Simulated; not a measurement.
# FCd, Hartree-Fock: a self-consistent calculation at fixed positions

Program: an electronic-structure code (development build), plane waves with its own PAW datasets. The cell is a known structure type with other elements put in, then strained and with its atoms displaced. It was generated, and needn't be a real material.

## Input

Lengths are in Å, energies in eV and positions fractional. Keys for the starting density, mixing and convergence are left out.

```yaml
crystal:
  lattice:
    - [3.149793, 0.031038, 0.005076]
    - [0.031038, 3.020684, 0.046163]
    - [0.005076, 0.046163, 3.11935]
  atoms:
    - { symbol: F, position: [0.499879, 0.503102, 0.516167] }
    - { symbol: Cd, position: [0.997684, 0.983457, 0.011879] }
kpoints:
  mp_grid: { grid: [4, 4, 4], shift: [0, 0, 0] }
magnetization:
  spin_polarized: false
scf:
  occupations: { method: fermi_dirac, width: 0.0282 }
hamiltonian:
  pseudopotentials: { kind: paw }
  xc: hf
basis:
  ecutwfc: 420
```

## Result

The hybrid ran on the mesh above. Its free energy and density were then corrected to a 6×6×6 mesh, by adding the change that a PBE run showed between the two meshes.

- Free energy: -8995.5527 eV per cell, -4497.7763 eV per atom (its zero depends on the PAW datasets)
- Valence electrons: 27
- k-points at the start of the run: 36
- Spin: not polarised

Electrons near each atom are the smooth valence density's integral over a sphere (radii in Å: F 0.96, Cd 1.40). The spheres may overlap, only waves up to 11 Å⁻¹ are summed, and the values aren't ionic charges.

| Atom | Electrons |
|---|---|
| F 1 | 6.82 |
| Cd 2 | 18.48 |

Long-wave Fourier components of the smooth valence density, as its integral over the cell times exp(-iG·r), in electrons:

| h k l | d, Å | Re | Im |
|---|---|---|---|
| 1 0 0 | 3.149 | 8.14 | 0.20 |
| 0 0 1 | 3.118 | 8.07 | -0.45 |
| 0 1 0 | 3.019 | 7.81 | 1.50 |
| 1 0 1 | 2.219 | 15.0 | -1.09 |
| 1 0 -1 | 2.213 | 14.9 | 1.40 |
| 0 1 1 | 2.202 | 14.9 | -0.24 |
| 1 1 0 | 2.202 | 14.9 | 1.15 |
| 1 -1 0 | 2.158 | 14.6 | -0.82 |
| 0 1 -1 | 2.137 | 14.3 | 2.15 |
| 1 1 1 | 1.819 | 4.71 | 0.79 |
| 1 -1 -1 | 1.791 | 4.61 | -0.55 |
| 1 1 -1 | 1.779 | 4.39 | 1.25 |
| 1 -1 1 | 1.758 | 4.35 | -1.01 |
| 2 0 0 | 1.575 | 9.42 | 0.19 |

This state isn't known to be the ground state.
